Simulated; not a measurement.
# BiP2O8Cs, PBE: a self-consistent calculation at fixed positions

Program: an electronic-structure code (development build), plane waves with its own PAW datasets. The cell is a known structure type with other elements put in, then strained and with its atoms displaced. It was generated, and needn't be a real material.

## Input

Lengths are in Å, energies in eV and positions fractional. Keys for the starting density, mixing and convergence are left out.

```yaml
crystal:
  lattice:
    - [4.707397, -0.000203, -1.7e-05]
    - [-2.353874, 4.076331, 0.00063]
    - [-3.3e-05, 0.001371, 8.997022]
  atoms:
    - { symbol: Bi, position: [0.008111, 0.985223, 0.491705] }
    - { symbol: P, position: [0.385355, 0.696449, 0.692117] }
    - { symbol: P, position: [0.648372, 0.321577, 0.307043] }
    - { symbol: O, position: [0.266311, 0.636145, 0.831107] }
    - { symbol: O, position: [0.661678, 0.346608, 0.152053] }
    - { symbol: O, position: [0.412073, 0.098823, 0.389734] }
    - { symbol: O, position: [0.98881, 0.315311, 0.373403] }
    - { symbol: O, position: [0.670001, 0.622487, 0.380937] }
    - { symbol: O, position: [0.648633, 0.962476, 0.602495] }
    - { symbol: O, position: [0.015316, 0.693944, 0.608989] }
    - { symbol: O, position: [0.306113, 0.379719, 0.627621] }
    - { symbol: Cs, position: [0.003444, 0.028234, 0.994629] }
kpoints:
  mp_grid: { grid: [5, 5, 2], shift: [0.0, 0.0, 0.5] }
magnetization:
  spin_polarized: false
scf:
  occupations: { method: fermi_dirac }
  lower_state_search: "off"
hamiltonian:
  pseudopotentials: { kind: paw }
  xc: pbe
basis:
  ecutwfc: 420
```

## Result

- Free energy: -24110.5941 eV per cell, -2009.2162 eV per atom (its zero depends on the PAW datasets)
- Energy extrapolated to zero smearing: -24110.5941 eV per cell
- Valence electrons: 82
- k-points at the start of the run: 25
- Spin: not polarised

Electrons near each atom are the smooth valence density's integral over a sphere (radii in Å: Bi 1.40, P 1.39, O 0.95, Cs 1.40). The spheres may overlap, only waves up to 11 Å⁻¹ are summed, and the values aren't ionic charges.

| Atom | Electrons |
|---|---|
| Bi 1 | 14.41 |
| P 2 | 10.51 |
| P 3 | 11.34 |
| O 4 | 6.09 |
| O 5 | 6.02 |
| O 6 | 6.32 |
| O 7 | 5.86 |
| O 8 | 6.06 |
| O 9 | 6.08 |
| O 10 | 5.94 |
| O 11 | 6.06 |
| Cs 12 | 6.71 |

Long-wave Fourier components of the smooth valence density, as its integral over the cell times exp(-iG·r), in electrons:

| h k l | d, Å | Re | Im |
|---|---|---|---|
| 0 0 1 | 8.997 | -28.8 | -0.60 |
| 0 0 2 | 4.498 | 10.6 | 1.11 |
| 1 -1 0 | 4.077 | 7.77 | -0.89 |
| 1 0 0 | 4.076 | 6.58 | -0.03 |
| 0 1 0 | 4.076 | 3.98 | -1.86 |
| 1 -1 -1 | 3.713 | 5.66 | 2.09 |
| 0 1 1 | 3.713 | -21.3 | -1.68 |
| 1 0 1 | 3.713 | 9.40 | 1.36 |
| 1 -1 1 | 3.713 | -20.7 | -0.34 |
| 1 0 -1 | 3.713 | -18.4 | -2.78 |
| 0 1 -1 | 3.712 | 7.74 | -1.28 |
| 0 1 2 | 3.021 | 16.5 | 0.80 |
| 1 -1 -2 | 3.021 | 14.4 | -1.75 |
| 1 0 2 | 3.021 | 15.7 | 2.68 |

This state isn't known to be the ground state.
